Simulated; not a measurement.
# Pt3S4Ga2, r2SCAN: a self-consistent calculation at fixed positions

Program: an electronic-structure code (development build), plane waves with its own PAW datasets. The cell is a known structure type with other elements put in, at an estimated volume. It was generated, and needn't be a real material.

## Input

Lengths are in Å, energies in eV and positions fractional. Keys for the starting density, mixing and convergence are left out.

```yaml
crystal:
  lattice:
    - [-4.926086, 0.0, 2.898498]
    - [4.926086, 0.0, 2.898498]
    - [0.0, 6.168947, 2.898498]
  atoms:
    - { symbol: Pt, position: [0.0, 0.0, 0.0] }
    - { symbol: S, position: [0.719, 0.049, 0.232] }
    - { symbol: S, position: [0.281, 0.951, 0.768] }
    - { symbol: S, position: [0.951, 0.281, 0.768] }
    - { symbol: S, position: [0.049, 0.719, 0.232] }
    - { symbol: Pt, position: [0.0, 0.5, 0.0] }
    - { symbol: Pt, position: [0.5, 0.0, 0.0] }
    - { symbol: Ga, position: [0.658, 0.658, 0.684] }
    - { symbol: Ga, position: [0.342, 0.342, 0.316] }
kpoints:
  mp_grid: { grid: [4, 4, 3], shift: [0.0, 0.0, 0.5] }
magnetization:
  spin_polarized: false
scf:
  occupations: { method: methfessel_paxton, width: 0.1605 }
  lower_state_search: "off"
hamiltonian:
  pseudopotentials: { kind: paw }
  xc: r2scan
basis:
  ecutwfc: 500
```

## Result

- Free energy: -48812.7126 eV per cell, -5423.6347 eV per atom (its zero depends on the PAW datasets)
- Energy extrapolated to zero smearing: -48812.7130 eV per cell
- Valence electrons: 104
- k-points at the start of the run: 17
- Spin: not polarised

Electrons near each atom are the smooth valence density's integral over a sphere (radii in Å: Pt 1.40, S 1.32, Ga 1.40). The spheres may overlap, only waves up to 11 Å⁻¹ are summed, and the values aren't ionic charges.

| Atom | Electrons |
|---|---|
| Pt 1 | 17.97 |
| S 2 | 6.02 |
| S 3 | 6.02 |
| S 4 | 6.02 |
| S 5 | 6.02 |
| Pt 6 | 17.77 |
| Pt 7 | 17.77 |
| Ga 8 | 11.46 |
| Ga 9 | 11.46 |

Long-wave Fourier components of the smooth valence density, as its integral over the cell times exp(-iG·r), in electrons:

| h k l | d, Å | Re | Im |
|---|---|---|---|
| 0 0 1 | 6.169 | 40.2 | 0.00 |
| 1 -1 0 | 4.926 | -1.36 | 0.00 |
| 0 1 0 | 4.631 | 9.01 | 0.00 |
| 0 1 1 | 4.631 | 9.01 | 0.00 |
| 1 0 0 | 4.631 | 9.01 | 0.00 |
| 1 0 1 | 4.631 | 9.01 | 0.00 |
| 1 -1 1 | 3.849 | -21.8 | 0.00 |
| 1 -1 -1 | 3.849 | -21.8 | 0.00 |
| 0 1 2 | 3.175 | 26.3 | 0.00 |
| 0 1 -1 | 3.175 | 26.3 | 0.00 |
| 1 0 2 | 3.175 | 26.3 | 0.00 |
| 1 0 -1 | 3.175 | 26.3 | 0.00 |
| 0 0 2 | 3.084 | 10.6 | 0.00 |
| 1 1 1 | 2.898 | 17.0 | 0.00 |

This state isn't known to be the ground state.
